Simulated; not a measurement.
# Hg2Nd2Cs2Au6, PBE: a self-consistent calculation at fixed positions

Program: an electronic-structure code (development build), plane waves with its own PAW datasets. The cell is a known structure type with other elements put in, then strained and with its atoms displaced. It was generated, and needn't be a real material.

## Input

Lengths are in Å, energies in eV and positions fractional. Keys for the starting density, mixing and convergence are left out.

```yaml
crystal:
  lattice:
    - [4.022867, -0.081896, -0.030907]
    - [2.160974, -8.055589, -0.253191]
    - [0.080111, -0.337478, -10.610954]
  atoms:
    - { symbol: Hg, position: [0.446392, 0.089985, 0.752677] }
    - { symbol: Hg, position: [0.547691, 0.907839, 0.248433] }
    - { symbol: Nd, position: [0.996933, 0.002425, 0.998635], spin: 3.0 }
    - { symbol: Nd, position: [0.995837, 0.00184, 0.505445], spin: 3.0 }
    - { symbol: Cs, position: [0.737201, 0.513961, 0.749072] }
    - { symbol: Cs, position: [0.24758, 0.483164, 0.250359] }
    - { symbol: Au, position: [0.365851, 0.243881, 0.946422] }
    - { symbol: Au, position: [0.628472, 0.752189, 0.449108] }
    - { symbol: Au, position: [0.635496, 0.743394, 0.047988] }
    - { symbol: Au, position: [0.378836, 0.244234, 0.549587] }
    - { symbol: Au, position: [0.052524, 0.871742, 0.748497] }
    - { symbol: Au, position: [0.932599, 0.114986, 0.252495] }
  symmetry: { detect: false, time_reversal: true }
kpoints:
  mp_grid: { grid: [5, 3, 2], shift: [0.0, 0.0, 0.0] }
magnetization:
  spin_polarized: true
scf:
  occupations: { method: fermi_dirac, width: 0.0418 }
  lower_state_search: "off"
hamiltonian:
  pseudopotentials: { kind: paw }
  xc: pbe
basis:
  ecutwfc: 420
```

## Result

- Free energy: -132526.0854 eV per cell, -11043.8405 eV per atom (its zero depends on the PAW datasets)
- Energy extrapolated to zero smearing: -132526.0553 eV per cell
- Valence electrons: 200
- k-points at the start of the run: 16
- Spin: collinear
- Total spin moment of the cell: about 7.5 μB

Electrons near each atom are the smooth valence density's integral over a sphere (radii in Å: Hg 1.40, Nd 1.40, Cs 1.40, Au 1.40). The spheres may overlap, only waves up to 11 Å⁻¹ are summed, and the values aren't ionic charges. The spin moments are the program's own, from other spheres that don't overlap.

| Atom | Electrons | Spin moment, μB |
|---|---|---|
| Hg 1 | 19.02 | 0.01 |
| Hg 2 | 18.99 | 0.01 |
| Nd 3 | 11.70 | 3.32 |
| Nd 4 | 11.74 | 3.29 |
| Cs 5 | 6.70 | 0.01 |
| Cs 6 | 6.70 | 0.01 |
| Au 7 | 17.99 | 0.00 |
| Au 8 | 17.98 | 0.00 |
| Au 9 | 17.90 | 0.00 |
| Au 10 | 18.00 | 0.00 |
| Au 11 | 17.98 | 0.00 |
| Au 12 | 17.99 | 0.00 |

Long-wave Fourier components of the smooth valence density, as its integral over the cell times exp(-iG·r), in electrons:

| h k l | d, Å | Re | Im |
|---|---|---|---|
| 0 0 1 | 10.595 | -0.04 | 1.02 |
| 0 1 0 | 7.998 | 67.2 | 0.83 |
| 0 1 1 | 6.580 | 15.0 | 0.35 |
| 0 1 -1 | 6.205 | -16.3 | 0.00 |
| 0 0 2 | 5.298 | -5.20 | 0.96 |
| 0 1 2 | 4.546 | -17.4 | -0.35 |
| 0 1 -2 | 4.298 | -19.8 | -1.16 |
| 0 2 0 | 3.999 | -17.0 | -2.99 |
| 1 1 0 | 3.935 | -27.9 | 1.18 |
| 1 0 0 | 3.864 | -23.9 | 1.62 |
| 0 2 1 | 3.819 | 1.39 | -3.49 |
| 1 1 1 | 3.723 | -22.0 | -1.76 |
| 0 2 -1 | 3.668 | -0.99 | 0.30 |
| 1 1 -1 | 3.655 | 19.2 | -0.45 |

This state isn't known to be the ground state. An open f shell has many self-consistent states, and a run often ends in a higher one.
